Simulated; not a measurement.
# H2O4In2, PBE: a self-consistent calculation at fixed positions

Program: an electronic-structure code (development build), plane waves with its own PAW datasets. The cell is strained, with displaced atoms. It was generated, and needn't be a real material. It carries a charge of -1 e.

## Input

Lengths are in Å, energies in eV and positions fractional. Keys for the starting density, mixing and convergence are left out.

```yaml
crystal:
  lattice:
    - [5.331866, 0.055633, -0.070998]
    - [0.048229, 4.489818, -0.048799]
    - [-0.044137, -0.034994, 3.324681]
  atoms:
    - { symbol: H, position: [0.498101, 0.192175, 0.975308] }
    - { symbol: H, position: [0.012808, 0.787672, 0.501662] }
    - { symbol: O, position: [0.644238, 0.991631, 0.998995] }
    - { symbol: O, position: [0.133702, 0.991351, 0.534608] }
    - { symbol: O, position: [0.3582, 0.463105, 0.990871] }
    - { symbol: O, position: [0.878443, 0.500727, 0.516097] }
    - { symbol: In, position: [0.989419, 0.248805, 0.993863] }
    - { symbol: In, position: [0.497043, 0.702337, 0.517771] }
kpoints:
  mp_grid: { grid: [4, 4, 5], shift: [0.5, 0.5, 0.5] }
magnetization:
  spin_polarized: false
scf:
  occupations: { method: fermi_dirac, width: 0.0759 }
  lower_state_search: "off"
hamiltonian:
  pseudopotentials: { kind: paw }
  xc: pbe
total_charge: -1
basis:
  ecutwfc: 420
```

## Result

- Free energy: -13485.8048 eV per cell, -1685.7256 eV per atom (its zero depends on the PAW datasets)
- Energy extrapolated to zero smearing: -13485.7997 eV per cell
- Valence electrons: 53
- k-points at the start of the run: 40
- Spin: not polarised

Electrons near each atom are the smooth valence density's integral over a sphere (radii in Å: H 0.66, O 0.95, In 1.40). The spheres may overlap, only waves up to 11 Å⁻¹ are summed, and the values aren't ionic charges.

| Atom | Electrons |
|---|---|
| H 1 | 0.75 |
| H 2 | 0.79 |
| O 3 | 5.79 |
| O 4 | 5.84 |
| O 5 | 5.78 |
| O 6 | 5.79 |
| In 7 | 11.95 |
| In 8 | 11.80 |

Long-wave Fourier components of the smooth valence density, as the integral over the cell of the density times exp(-iG·r), in electrons:

| h k l | d, Å | Re | Im |
|---|---|---|---|
| 1 0 0 | 5.330 | 0.74 | 0.20 |
| 0 1 0 | 4.488 | -2.31 | -1.03 |
| 1 1 0 | 3.469 | 2.04 | -14.0 |
| 1 -1 0 | 3.398 | 2.27 | 15.0 |
| 0 0 1 | 3.323 | 0.13 | 3.12 |
| 1 0 -1 | 2.854 | 1.37 | 0.64 |
| 1 0 1 | 2.787 | 2.41 | 1.00 |
| 0 1 -1 | 2.698 | 2.74 | -15.4 |
| 2 0 0 | 2.665 | 12.3 | 1.15 |
| 0 1 1 | 2.644 | 1.86 | -14.9 |
| 1 1 -1 | 2.441 | -3.92 | 10.7 |
| 1 -1 -1 | 2.377 | -0.95 | 10.6 |
| 1 -1 1 | 2.375 | -1.06 | 11.6 |
| 1 1 1 | 2.361 | -1.01 | 11.5 |

This state isn't known to be the ground state.
